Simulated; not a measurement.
# Cu2Br2Cl8, PBE: a self-consistent calculation at fixed positions

Program: an electronic-structure code (development build), plane waves with its own PAW datasets. The cell is a known structure type with other elements put in, then strained and with its atoms displaced. It was generated, and needn't be a real material.

## Input

Lengths are in Å, energies in eV and positions fractional. Keys for the starting density, mixing and convergence are left out.

```yaml
crystal:
  lattice:
    - [5.248225, -0.011585, 0.013881]
    - [-0.029513, 7.967916, 0.000743]
    - [-0.30762, 0.01266, 9.029577]
  atoms:
    - { symbol: Cu, position: [0.593637, 0.072804, 0.599638] }
    - { symbol: Cu, position: [0.58457, 0.905962, 0.145971] }
    - { symbol: Br, position: [0.470613, 0.701342, 0.793296] }
    - { symbol: Br, position: [0.484623, 0.269044, 0.295413] }
    - { symbol: Cl, position: [0.097909, 0.455616, 0.150969] }
    - { symbol: Cl, position: [0.183688, 0.940505, 0.852065] }
    - { symbol: Cl, position: [0.816209, 0.556587, 0.021148] }
    - { symbol: Cl, position: [0.067766, 0.541381, 0.635314] }
    - { symbol: Cl, position: [0.799868, 0.436403, 0.51171] }
    - { symbol: Cl, position: [0.167887, 0.077797, 0.368654] }
    - { symbol: Cl, position: [0.868223, 0.87172, 0.414812] }
    - { symbol: Cl, position: [0.874893, 0.108499, 0.906691] }
kpoints:
  mp_grid: { grid: [4, 3, 2], shift: [0.5, 0.5, 0.5] }
magnetization:
  spin_polarized: false
scf:
  occupations: { method: fermi_dirac }
  lower_state_search: "off"
hamiltonian:
  pseudopotentials: { kind: paw }
  xc: pbe
basis:
  ecutwfc: 420
```

## Result

- Free energy: -27450.0299 eV per cell, -2287.5025 eV per atom (its zero depends on the PAW datasets)
- Energy extrapolated to zero smearing: -27450.0286 eV per cell
- Valence electrons: 108
- k-points at the start of the run: 12
- Spin: not polarised

Electrons near each atom are the smooth valence density's integral over a sphere (radii in Å: Cu 1.40, Br 1.40, Cl 1.28). The spheres may overlap, only waves up to 11 Å⁻¹ are summed, and the values aren't ionic charges.

| Atom | Electrons |
|---|---|
| Cu 1 | 17.77 |
| Cu 2 | 17.74 |
| Br 3 | 5.96 |
| Br 4 | 5.99 |
| Cl 5 | 6.23 |
| Cl 6 | 6.13 |
| Cl 7 | 6.21 |
| Cl 8 | 6.31 |
| Cl 9 | 6.32 |
| Cl 10 | 6.12 |
| Cl 11 | 6.09 |
| Cl 12 | 6.14 |

Long-wave Fourier components of the smooth valence density, as its integral over the cell times exp(-iG·r), in electrons:

| h k l | d, Å | Re | Im |
|---|---|---|---|
| 0 0 1 | 9.030 | -4.98 | -3.76 |
| 0 1 0 | 7.968 | 25.3 | 1.44 |
| 0 1 1 | 5.979 | -3.46 | 12.2 |
| 0 1 -1 | 5.970 | -3.97 | 15.5 |
| 1 0 0 | 5.246 | -13.0 | 19.7 |
| 1 0 -1 | 4.599 | 0.45 | -6.30 |
| 0 0 2 | 4.515 | 3.25 | -19.5 |
| 1 0 1 | 4.475 | 3.52 | 0.22 |
| 1 -1 0 | 4.393 | -23.6 | 10.7 |
| 1 1 0 | 4.370 | -25.7 | 7.21 |
| 1 -1 -1 | 3.993 | 2.79 | 22.8 |
| 0 2 0 | 3.984 | 29.9 | 0.55 |
| 1 1 -1 | 3.973 | 0.58 | -32.4 |
| 0 1 2 | 3.931 | -0.03 | -7.06 |

This state isn't known to be the ground state.
